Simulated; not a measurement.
# TaCuN2, r2SCAN: a self-consistent calculation at fixed positions

Program: an electronic-structure code (development build), plane waves with its own PAW datasets. The cell matches entry 4030363 of the Crystallography Open Database, at 1.003 times its volume per atom.

## Input

Lengths are in Å, energies in eV and positions fractional. Keys for the starting density, mixing and convergence are left out.

```yaml
crystal:
  lattice:
    - [3.139335, 0.0, 0.0]
    - [-1.569668, 2.718748, 0.0]
    - [0.0, -1.812496, 5.818852]
  atoms:
    - { symbol: Ta, position: [0.5, 0.0, 0.5] }
    - { symbol: Cu, position: [0.0, 0.0, 0.0] }
    - { symbol: "N", position: [0.119, 0.238, 0.357] }
    - { symbol: "N", position: [0.881, 0.762, 0.643] }
kpoints:
  mp_grid: { grid: [7, 7, 3], shift: [0.0, 0.5, 0.0] }
magnetization:
  spin_polarized: false
scf:
  occupations: { method: fermi_dirac }
  lower_state_search: "off"
hamiltonian:
  pseudopotentials: { kind: paw }
  xc: r2scan
basis:
  ecutwfc: 500
```

## Result

- Free energy: -17346.4601 eV per cell, -4336.6150 eV per atom (its zero depends on the PAW datasets)
- Energy extrapolated to zero smearing: -17346.4600 eV per cell
- Valence electrons: 42
- k-points at the start of the run: 44
- Spin: not polarised

Electrons near each atom are the smooth valence density's integral over a sphere (radii in Å: Ta 1.40, Cu 1.40, N 1.02). The spheres may overlap, only waves up to 11 Å⁻¹ are summed, and the values aren't ionic charges.

| Atom | Electrons |
|---|---|
| Ta 1 | 12.16 |
| Cu 2 | 18.35 |
| N 3 | 5.24 |
| N 4 | 5.24 |

Long-wave Fourier components of the smooth valence density, as its integral over the cell times exp(-iG·r), in electrons:

| h k l | d, Å | Re | Im |
|---|---|---|---|
| 0 0 1 | 5.819 | 1.33 | 0.00 |
| 0 0 2 | 2.909 | 19.1 | 0.00 |
| 0 1 -1 | 2.686 | 12.9 | 0.00 |
| 1 0 0 | 2.686 | 12.9 | 0.00 |
| 1 -1 0 | 2.686 | 12.9 | 0.00 |
| 0 1 0 | 2.596 | 19.4 | 0.00 |
| 1 0 -1 | 2.596 | 19.4 | 0.00 |
| 1 -1 1 | 2.596 | 19.4 | 0.00 |
| 0 1 -2 | 2.308 | 11.9 | 0.00 |
| 1 0 1 | 2.308 | 11.9 | 0.00 |
| 1 -1 -1 | 2.308 | 11.9 | 0.00 |
| 0 1 1 | 2.145 | 4.04 | 0.00 |
| 1 0 -2 | 2.145 | 4.04 | 0.00 |
| 1 -1 2 | 2.145 | 4.04 | 0.00 |

This state isn't known to be the ground state.
